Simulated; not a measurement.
# SbI2, PBE: a self-consistent calculation at fixed positions

Program: an electronic-structure code (development build), plane waves with its own PAW datasets. The cell is a known structure type with other elements put in, at an estimated volume. It was generated, and needn't be a real material.

## Input

Lengths are in Å, energies in eV and positions fractional. Keys for the starting density, mixing and convergence are left out.

```yaml
crystal:
  lattice:
    - [2.236834, 3.874306, 0.0]
    - [-2.236834, 3.874306, 0.0]
    - [0.0, 0.0, 6.950162]
  atoms:
    - { symbol: Sb, position: [0.0, 0.0, 0.0] }
    - { symbol: I, position: [0.33333, 0.33334, 0.25] }
    - { symbol: I, position: [0.66667, 0.66666, 0.75] }
kpoints:
  mp_grid: { grid: [5, 5, 3], shift: [0.0, 0.0, 0.0] }
magnetization:
  spin_polarized: false
scf:
  occupations: { method: fermi_dirac }
  lower_state_search: "off"
hamiltonian:
  pseudopotentials: { kind: paw }
  xc: pbe
basis:
  ecutwfc: 420
```

## Result

- Free energy: -21510.2708 eV per cell, -7170.0903 eV per atom (its zero depends on the PAW datasets)
- Energy extrapolated to zero smearing: -21510.2308 eV per cell
- Valence electrons: 49
- k-points at the start of the run: 12
- Spin: not polarised

Electrons near each atom are the smooth valence density's integral over a sphere (radii in Å: Sb 1.40, I 1.40). The spheres may overlap, only waves up to 11 Å⁻¹ are summed, and the values aren't ionic charges.

| Atom | Electrons |
|---|---|
| Sb 1 | 12.86 |
| I 2 | 15.04 |
| I 3 | 15.04 |

Long-wave Fourier components of the smooth valence density, as its integral over the cell times exp(-iG·r), in electrons:

| h k l | d, Å | Re | Im |
|---|---|---|---|
| 0 0 1 | 6.950 | 13.2 | 0.00 |
| 0 1 0 | 3.874 | -1.62 | 0.00 |
| 1 1 0 | 3.874 | -1.62 | 0.00 |
| 1 0 0 | 3.874 | -1.62 | 0.00 |
| 0 0 2 | 3.475 | -12.8 | 0.00 |
| 0 1 1 | 3.384 | -9.60 | 0.00 |
| 0 1 -1 | 3.384 | 28.9 | 0.00 |
| 1 1 1 | 3.384 | 28.9 | 0.00 |
| 1 1 -1 | 3.384 | -9.60 | 0.00 |
| 1 0 1 | 3.384 | -9.60 | 0.00 |
| 1 0 -1 | 3.384 | 28.9 | 0.00 |
| 0 1 2 | 2.587 | 16.4 | 0.00 |
| 0 1 -2 | 2.587 | 16.6 | 0.00 |
| 1 1 2 | 2.587 | 16.6 | 0.00 |

This state isn't known to be the ground state.
